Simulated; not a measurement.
# Ge2OK2Pb2, PBEsol: a self-consistent calculation at fixed positions

Program: an electronic-structure code (development build), plane waves with its own PAW datasets. The cell is a known structure type with other elements put in, then strained and with its atoms displaced. It was generated, and needn't be a real material.

## Input

Lengths are in Å, energies in eV and positions fractional. Keys for the starting density, mixing and convergence are left out.

```yaml
crystal:
  lattice:
    - [2.915406, 4.975564, -0.014816]
    - [-2.829769, 4.926121, -0.036446]
    - [0.029161, -0.0399, 7.840051]
  atoms:
    - { symbol: Ge, position: [0.03113, 0.986901, 0.269699] }
    - { symbol: Ge, position: [0.979692, 0.000307, 0.71573] }
    - { symbol: O, position: [0.996531, 0.021128, 0.505467] }
    - { symbol: K, position: [0.330604, 0.313634, 0.503577] }
    - { symbol: K, position: [0.655906, 0.672973, 0.508701] }
    - { symbol: Pb, position: [0.345586, 0.312454, 0.982755] }
    - { symbol: Pb, position: [0.662772, 0.670143, 0.005754] }
kpoints:
  mp_grid: { grid: [4, 4, 3], shift: [0.0, 0.0, 0.5] }
magnetization:
  spin_polarized: false
scf:
  occupations: { method: gaussian, width: 0.2029 }
  lower_state_search: "off"
hamiltonian:
  pseudopotentials: { kind: paw }
  xc: pbesol
basis:
  ecutwfc: 420
```

## Result

- Free energy: -35607.3099 eV per cell, -5086.7586 eV per atom (its zero depends on the PAW datasets)
- Energy extrapolated to zero smearing: -35607.2701 eV per cell
- Valence electrons: 80
- k-points at the start of the run: 26
- Spin: not polarised

Electrons near each atom are the smooth valence density's integral over a sphere (radii in Å: Ge 1.40, O 0.95, K 1.40, Pb 1.40). The spheres may overlap, only waves up to 11 Å⁻¹ are summed, and the values aren't ionic charges.

| Atom | Electrons |
|---|---|
| Ge 1 | 12.86 |
| Ge 2 | 13.46 |
| O 3 | 5.81 |
| K 4 | 7.84 |
| K 5 | 7.84 |
| Pb 6 | 11.89 |
| Pb 7 | 11.89 |

Long-wave Fourier components of the smooth valence density, as its integral over the cell times exp(-iG·r), in electrons:

| h k l | d, Å | Re | Im |
|---|---|---|---|
| 0 0 1 | 7.840 | -0.83 | 1.51 |
| 1 0 0 | 5.006 | 10.0 | -0.69 |
| 1 1 0 | 4.950 | 10.2 | -1.42 |
| 0 1 0 | 4.932 | 13.9 | -0.53 |
| 1 0 1 | 4.222 | -15.5 | -0.07 |
| 1 0 -1 | 4.217 | -10.4 | 1.02 |
| 1 1 -1 | 4.205 | -8.53 | 1.35 |
| 0 1 -1 | 4.197 | -14.0 | 0.80 |
| 1 1 1 | 4.166 | -15.8 | 0.02 |
| 0 1 1 | 4.152 | -9.82 | -0.01 |
| 0 0 2 | 3.920 | 14.6 | -1.80 |
| 1 1 -2 | 3.089 | -25.9 | 0.78 |
| 1 0 2 | 3.088 | -24.0 | -1.30 |
| 0 1 -2 | 3.086 | -26.8 | 0.18 |

This state isn't known to be the ground state.
